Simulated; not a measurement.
# S6P2Ag2, r2SCAN: a self-consistent calculation at fixed positions

Program: an electronic-structure code (development build), plane waves with its own PAW datasets. The cell is a slab in vacuum. It was generated, and needn't be a real material.

## Input

Lengths are in Å, energies in eV and positions fractional. Keys for the starting density, mixing and convergence are left out.

```yaml
crystal:
  lattice:
    - [6.912016, 0.0, 0.0]
    - [3.235443, -6.15152, 0.0]
    - [0.0, 0.0, 12.955105]
  atoms:
    - { symbol: S, position: [0.083909, 0.099301, 0.115453] }
    - { symbol: S, position: [0.768007, 0.746782, 0.063921] }
    - { symbol: P, position: [0.095759, 0.149075, 0.257543] }
    - { symbol: P, position: [0.358775, 0.378265, 0.342034] }
    - { symbol: S, position: [0.4663, 0.032411, 0.288125] }
    - { symbol: S, position: [0.012478, 0.479811, 0.296928] }
    - { symbol: S, position: [0.963629, 0.988989, 0.364667] }
    - { symbol: S, position: [0.479122, 0.521512, 0.225618] }
    - { symbol: Ag, position: [0.644872, 0.199803, 0.109763] }
    - { symbol: Ag, position: [0.209399, 0.650719, 0.095973] }
kpoints:
  mp_grid: { grid: [3, 3, 1], shift: [0.0, 0.5, 0.0] }
magnetization:
  spin_polarized: false
scf:
  occupations: { method: fermi_dirac }
  lower_state_search: "off"
hamiltonian:
  pseudopotentials: { kind: paw }
  xc: r2scan
basis:
  ecutwfc: 500
```

## Result

- Free energy: -22157.9590 eV per cell, -2215.7959 eV per atom (its zero depends on the PAW datasets)
- Energy extrapolated to zero smearing: -22157.7903 eV per cell
- Valence electrons: 84
- k-points at the start of the run: 5
- Spin: not polarised

Electrons near each atom are the smooth valence density's integral over a sphere (radii in Å: S 1.32, P 1.39, Ag 1.40). The spheres may overlap, only waves up to 11 Å⁻¹ are summed, and the values aren't ionic charges.

| Atom | Electrons |
|---|---|
| S 1 | 5.55 |
| S 2 | 4.90 |
| P 3 | 5.22 |
| P 4 | 4.50 |
| S 5 | 5.19 |
| S 6 | 5.33 |
| S 7 | 5.11 |
| S 8 | 5.39 |
| Ag 9 | 17.85 |
| Ag 10 | 17.92 |

Long-wave Fourier components of the smooth valence density, as the integral over the cell of the density times exp(-iG·r), in electrons:

| h k l | d, Å | Re | Im |
|---|---|---|---|
| 0 0 1 | 12.955 | 30.3 | -57.9 |
| 0 0 2 | 6.478 | -5.87 | -29.1 |
| 0 1 0 | 6.152 | -1.24 | -6.45 |
| 1 0 0 | 6.117 | -0.56 | -6.47 |
| 1 1 0 | 5.933 | 17.0 | 24.0 |
| 0 1 1 | 5.557 | -11.4 | 3.87 |
| 0 1 -1 | 5.557 | 4.33 | 2.23 |
| 1 0 1 | 5.532 | -9.68 | 1.94 |
| 1 0 -1 | 5.532 | 2.13 | -0.66 |
| 1 1 1 | 5.394 | 26.5 | 5.40 |
| 1 1 -1 | 5.394 | -0.42 | 25.9 |
| 0 1 2 | 4.461 | 0.79 | 11.7 |
| 0 1 -2 | 4.461 | -0.25 | 4.41 |
| 1 0 2 | 4.448 | 2.77 | 9.54 |

This state isn't known to be the ground state.
